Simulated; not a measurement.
# Eu4O8V2, PBE: a self-consistent calculation at fixed positions

Program: an electronic-structure code (development build), plane waves with its own PAW datasets. The cell is strained, with displaced atoms. It was generated, and needn't be a real material.

## Input

Lengths are in Å, energies in eV and positions fractional. Keys for the starting density, mixing and convergence are left out.

```yaml
crystal:
  lattice:
    - [-1.730436, 1.925049, 6.077608]
    - [3.805787, 0.085144, 0.081381]
    - [0.170288, 7.939448, -0.021606]
  atoms:
    - { symbol: Eu, position: [0.711365, 0.34918, 0.322894] }
    - { symbol: Eu, position: [0.679833, 0.345762, 0.826614] }
    - { symbol: Eu, position: [0.29382, 0.630881, 0.187908] }
    - { symbol: Eu, position: [0.297989, 0.639033, 0.671218] }
    - { symbol: O, position: [0.984919, 0.01804, 0.25518] }
    - { symbol: O, position: [0.984375, 0.005362, 0.760935] }
    - { symbol: O, position: [0.996028, 0.462499, 0.000123] }
    - { symbol: O, position: [0.000277, 0.522114, 0.502163] }
    - { symbol: V, position: [0.989546, 0.017425, 0.005282] }
    - { symbol: V, position: [0.993934, 0.997399, 0.501264] }
    - { symbol: O, position: [0.331861, 0.176612, 0.927473] }
    - { symbol: O, position: [0.32312, 0.186334, 0.434221] }
    - { symbol: O, position: [0.676879, 0.832031, 0.57969] }
    - { symbol: O, position: [0.663487, 0.837756, 0.068697] }
kpoints:
  mp_grid: { grid: [3, 5, 3], shift: [0.0, 0.0, 0.0] }
magnetization:
  spin_polarized: false
scf:
  occupations: { method: fermi_dirac }
  lower_state_search: "off"
hamiltonian:
  pseudopotentials: { kind: paw }
  xc: pbe
basis:
  ecutwfc: 420
```

## Result

- Free energy: -45422.6683 eV per cell, -3244.4763 eV per atom (its zero depends on the PAW datasets)
- Energy extrapolated to zero smearing: -45421.1106 eV per cell
- Valence electrons: 142
- k-points at the start of the run: 23
- Spin: not polarised

Electrons near each atom are the smooth valence density's integral over a sphere (radii in Å: Eu 1.40, O 0.95, V 1.40). The spheres may overlap, only waves up to 11 Å⁻¹ are summed, and the values aren't ionic charges.

| Atom | Electrons |
|---|---|
| Eu 1 | 14.80 |
| Eu 2 | 14.85 |
| Eu 3 | 14.79 |
| Eu 4 | 14.76 |
| O 5 | 5.73 |
| O 6 | 5.70 |
| O 7 | 5.80 |
| O 8 | 5.76 |
| V 9 | 13.59 |
| V 10 | 13.36 |
| O 11 | 5.65 |
| O 12 | 5.64 |
| O 13 | 5.66 |
| O 14 | 5.64 |

Long-wave Fourier components of the smooth valence density, as its integral over the cell times exp(-iG·r), in electrons:

| h k l | d, Å | Re | Im |
|---|---|---|---|
| 0 0 1 | 7.562 | -0.86 | -0.48 |
| 1 0 0 | 6.119 | 16.8 | 1.72 |
| 1 0 1 | 5.668 | -1.26 | -1.09 |
| 1 0 -1 | 4.179 | -1.11 | 4.03 |
| 0 0 2 | 3.781 | 3.48 | 0.59 |
| 1 0 2 | 3.766 | 1.14 | -0.06 |
| 0 1 0 | 3.674 | 0.16 | -4.13 |
| 1 -1 0 | 3.586 | 4.83 | 5.30 |
| 0 1 1 | 3.470 | 0.56 | -2.93 |
| 1 -1 1 | 3.320 | 2.47 | 3.29 |
| 2 0 1 | 3.192 | 5.05 | 0.67 |
| 1 -1 -1 | 3.166 | -1.48 | 0.19 |
| 0 1 -1 | 3.161 | 1.58 | -4.58 |
| 2 0 0 | 3.060 | -6.69 | 2.13 |

This state isn't known to be the ground state.
